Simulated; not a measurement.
# K2Zn2As2, a composed functional: a self-consistent calculation at fixed positions

Program: an electronic-structure code (development build), plane waves with its own PAW datasets. The cell is a slab in vacuum. It was generated, and needn't be a real material.

## Input

Lengths are in Å, energies in eV and positions fractional. Keys for the starting density, mixing and convergence are left out.

```yaml
crystal:
  lattice:
    - [10.962792, 0.0, 0.0]
    - [0.831404, -4.188235, 0.0]
    - [0.0, 0.0, 20.08385872]
  atoms:
    - { symbol: K, position: [0.887907, 0.602455, 0.57677456] }
    - { symbol: K, position: [0.476966, 0.767763, 0.48834396] }
    - { symbol: Zn, position: [0.779517, 0.609655, 0.42322544] }
    - { symbol: Zn, position: [0.138536, 0.904115, 0.57231471] }
    - { symbol: As, position: [0.170922, 0.441799, 0.49663303] }
    - { symbol: As, position: [0.702787, 0.092308, 0.49232043] }
kpoints:
  mp_grid: { grid: [2, 4, 1], shift: [0.0, 0.0, 0.0] }
magnetization:
  spin_polarized: false
scf:
  occupations: { method: fermi_dirac }
  lower_state_search: "off"
hamiltonian:
  pseudopotentials: { kind: paw }
  xc: { exchange: { slater: 0.89, pbe: 0.11 }, correlation: pbe }
efield:
  axis: 3
  dipole_correction: true
basis:
  ecutwfc: 420
```

## Result

- Free energy: -18909.8508 eV per cell, -3151.6418 eV per atom (its zero depends on the PAW datasets)
- Energy extrapolated to zero smearing: -18909.8006 eV per cell
- Valence electrons: 72
- k-points at the start of the run: 6
- Spin: not polarised

Electrons near each atom are the smooth valence density's integral over a sphere (radii in Å: K 1.40, Zn 1.40, As 1.40). The spheres may overlap, only waves up to 11 Å⁻¹ are summed, and the values aren't ionic charges.

| Atom | Electrons |
|---|---|
| K 1 | 7.84 |
| K 2 | 7.81 |
| Zn 3 | 10.91 |
| Zn 4 | 10.99 |
| As 5 | 13.74 |
| As 6 | 13.88 |

Long-wave Fourier components of the smooth valence density, as its integral over the cell times exp(-iG·r), in electrons:

| h k l | d, Å | Re | Im |
|---|---|---|---|
| 0 0 1 | 20.084 | -67.6 | 2.06 |
| 1 0 0 | 10.753 | 10.4 | 7.79 |
| 0 0 2 | 10.042 | 55.8 | -3.25 |
| 1 0 1 | 9.480 | -1.67 | -0.96 |
| 1 0 -1 | 9.480 | -15.6 | -12.5 |
| 1 0 2 | 7.339 | -8.25 | -6.17 |
| 1 0 -2 | 7.339 | 16.2 | 14.1 |
| 0 0 3 | 6.695 | -39.8 | 3.03 |
| 1 0 3 | 5.683 | 16.7 | 11.8 |
| 1 0 -3 | 5.683 | -12.4 | -12.4 |
| 2 0 0 | 5.377 | -21.6 | -16.0 |
| 2 0 1 | 5.194 | 22.8 | 20.3 |
| 2 0 -1 | 5.194 | 17.7 | 11.6 |
| 0 0 4 | 5.021 | 23.8 | -1.42 |

This state isn't known to be the ground state.
